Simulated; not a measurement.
# Y2Co4, r2SCAN +U: a self-consistent calculation at fixed positions

Program: an electronic-structure code (development build), plane waves with its own PAW datasets. The cell matches entry 1540801 of the Crystallography Open Database, at 1.046 times its volume per atom.

## Input

Lengths are in Å, energies in eV and positions fractional. Keys for the starting density, mixing and convergence are left out.

```yaml
crystal:
  lattice:
    - [0.0, 3.661626, 3.661626]
    - [3.661626, 0.0, 3.661626]
    - [3.661626, 3.661626, 0.0]
  atoms:
    - { symbol: "Y", position: [0.0, 0.0, 0.0] }
    - { symbol: "Y", position: [0.25, 0.25, 0.25] }
    - { symbol: Co, position: [0.625, 0.625, 0.625] }
    - { symbol: Co, position: [0.125, 0.625, 0.625] }
    - { symbol: Co, position: [0.625, 0.625, 0.125] }
    - { symbol: Co, position: [0.625, 0.125, 0.625] }
kpoints:
  mp_grid: { grid: [4, 4, 4], shift: [0.0, 0.0, 0.0] }
magnetization:
  spin_polarized: false
scf:
  occupations: { method: fermi_dirac, width: 0.0379 }
  lower_state_search: "off"
hamiltonian:
  pseudopotentials: { kind: paw }
  xc: r2scan
  hubbard:
    projectors: all-electron-ortho-atomic
    sites: [{ species: Co, l: d, u_eff: 3.5 }]
basis:
  ecutwfc: 500
```

## Result

- Free energy: -28233.7050 eV per cell, -4705.6175 eV per atom (its zero depends on the PAW datasets)
- Energy extrapolated to zero smearing: -28233.6809 eV per cell
- Valence electrons: 90
- k-points at the start of the run: 8
- Spin: not polarised

Electrons near each atom are the smooth valence density's integral over a sphere (radii in Å: Y 1.40, Co 1.39). The spheres may overlap, only waves up to 11 Å⁻¹ are summed, and the values aren't ionic charges.

| Atom | Electrons |
|---|---|
| Y 1 | 8.97 |
| Y 2 | 8.97 |
| Co 3 | 16.71 |
| Co 4 | 16.71 |
| Co 5 | 16.71 |
| Co 6 | 16.71 |

Eigenvalues of the Hubbard occupation matrices (for one spin):

- Co 3 3d: 0.70 0.70 0.87 0.87 0.88
- Co 4 3d: 0.70 0.70 0.87 0.87 0.88
- Co 5 3d: 0.70 0.70 0.87 0.87 0.88
- Co 6 3d: 0.70 0.70 0.87 0.87 0.88

Long-wave Fourier components of the smooth valence density, as its integral over the cell times exp(-iG·r), in electrons:

| h k l | d, Å | Re | Im |
|---|---|---|---|
| 0 0 1 | 4.228 | -13.4 | 13.4 |
| 0 1 0 | 4.228 | -13.4 | 13.4 |
| 1 0 0 | 4.228 | -13.4 | 13.4 |
| 1 1 1 | 4.228 | -13.4 | -13.4 |
| 0 1 -1 | 2.589 | 8.59 | 0.00 |
| 1 0 -1 | 2.589 | 8.59 | 0.00 |
| 1 1 2 | 2.589 | 8.59 | 0.00 |
| 1 2 1 | 2.589 | 8.59 | 0.00 |
| 1 -1 0 | 2.589 | 8.59 | 0.00 |
| 2 1 1 | 2.589 | 8.59 | 0.00 |
| 0 1 2 | 2.208 | 18.2 | 18.2 |
| 0 2 1 | 2.208 | 18.2 | 18.2 |
| 1 0 2 | 2.208 | 18.2 | 18.2 |
| 1 1 -1 | 2.208 | 18.2 | -18.2 |

A later search on this cell and these settings reached a lower state, so the state above isn't the ground state.
